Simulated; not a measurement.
# NIrIn5, PBE: a self-consistent calculation at fixed positions

Program: an electronic-structure code (development build), plane waves with its own PAW datasets. The cell is a known structure type with other elements put in, then strained and with its atoms displaced. It was generated, and needn't be a real material.

## Input

Lengths are in Å, energies in eV and positions fractional. Keys for the starting density, mixing and convergence are left out.

```yaml
crystal:
  lattice:
    - [4.516601, -0.013248, 0.015586]
    - [-0.013248, 4.499614, 0.007201]
    - [0.025199, 0.011643, 7.297702]
  atoms:
    - { symbol: "N", position: [0.990255, 0.995156, 0.002416] }
    - { symbol: Ir, position: [0.028366, 0.978564, 0.494272] }
    - { symbol: In, position: [0.526404, 0.514614, 0.008645] }
    - { symbol: In, position: [0.009184, 0.495109, 0.296708] }
    - { symbol: In, position: [0.447406, 0.012165, 0.296717] }
    - { symbol: In, position: [0.996184, 0.503775, 0.691257] }
    - { symbol: In, position: [0.456939, 0.028656, 0.696574] }
kpoints:
  mp_grid: { grid: [4, 4, 3], shift: [0.0, 0.0, 0.5] }
magnetization:
  spin_polarized: false
scf:
  occupations: { method: fermi_dirac }
  lower_state_search: "off"
hamiltonian:
  pseudopotentials: { kind: paw }
  xc: pbe
basis:
  ecutwfc: 420
```

## Result

- Free energy: -40303.2790 eV per cell, -5757.6113 eV per atom (its zero depends on the PAW datasets)
- Energy extrapolated to zero smearing: -40303.2103 eV per cell
- Valence electrons: 87
- k-points at the start of the run: 26
- Spin: not polarised

Electrons near each atom are the smooth valence density's integral over a sphere (radii in Å: N 1.02, Ir 1.40, In 1.40). The spheres may overlap, only waves up to 11 Å⁻¹ are summed, and the values aren't ionic charges.

| Atom | Electrons |
|---|---|
| N 1 | 4.27 |
| Ir 2 | 16.36 |
| In 3 | 11.38 |
| In 4 | 11.56 |
| In 5 | 11.65 |
| In 6 | 11.54 |
| In 7 | 11.57 |

Long-wave Fourier components of the smooth valence density, as its integral over the cell times exp(-iG·r), in electrons:

| h k l | d, Å | Re | Im |
|---|---|---|---|
| 0 0 1 | 7.298 | -13.8 | -1.70 |
| 1 0 0 | 4.516 | 8.63 | -6.69 |
| 0 1 0 | 4.500 | 7.56 | 0.24 |
| 1 0 1 | 3.852 | -18.8 | 5.43 |
| 0 1 1 | 3.836 | -16.3 | 0.00 |
| 1 0 -1 | 3.829 | -16.2 | 5.92 |
| 0 1 -1 | 3.825 | -17.3 | 0.03 |
| 0 0 2 | 3.649 | -3.54 | -1.85 |
| 1 -1 0 | 3.197 | -8.67 | -10.1 |
| 1 1 0 | 3.178 | -9.55 | -4.66 |
| 1 -1 1 | 2.931 | 11.4 | 4.07 |
| 1 -1 -1 | 2.926 | 9.29 | 4.86 |
| 1 1 1 | 2.922 | 8.90 | -1.08 |
| 1 1 -1 | 2.906 | 11.0 | 0.32 |

This state isn't known to be the ground state.
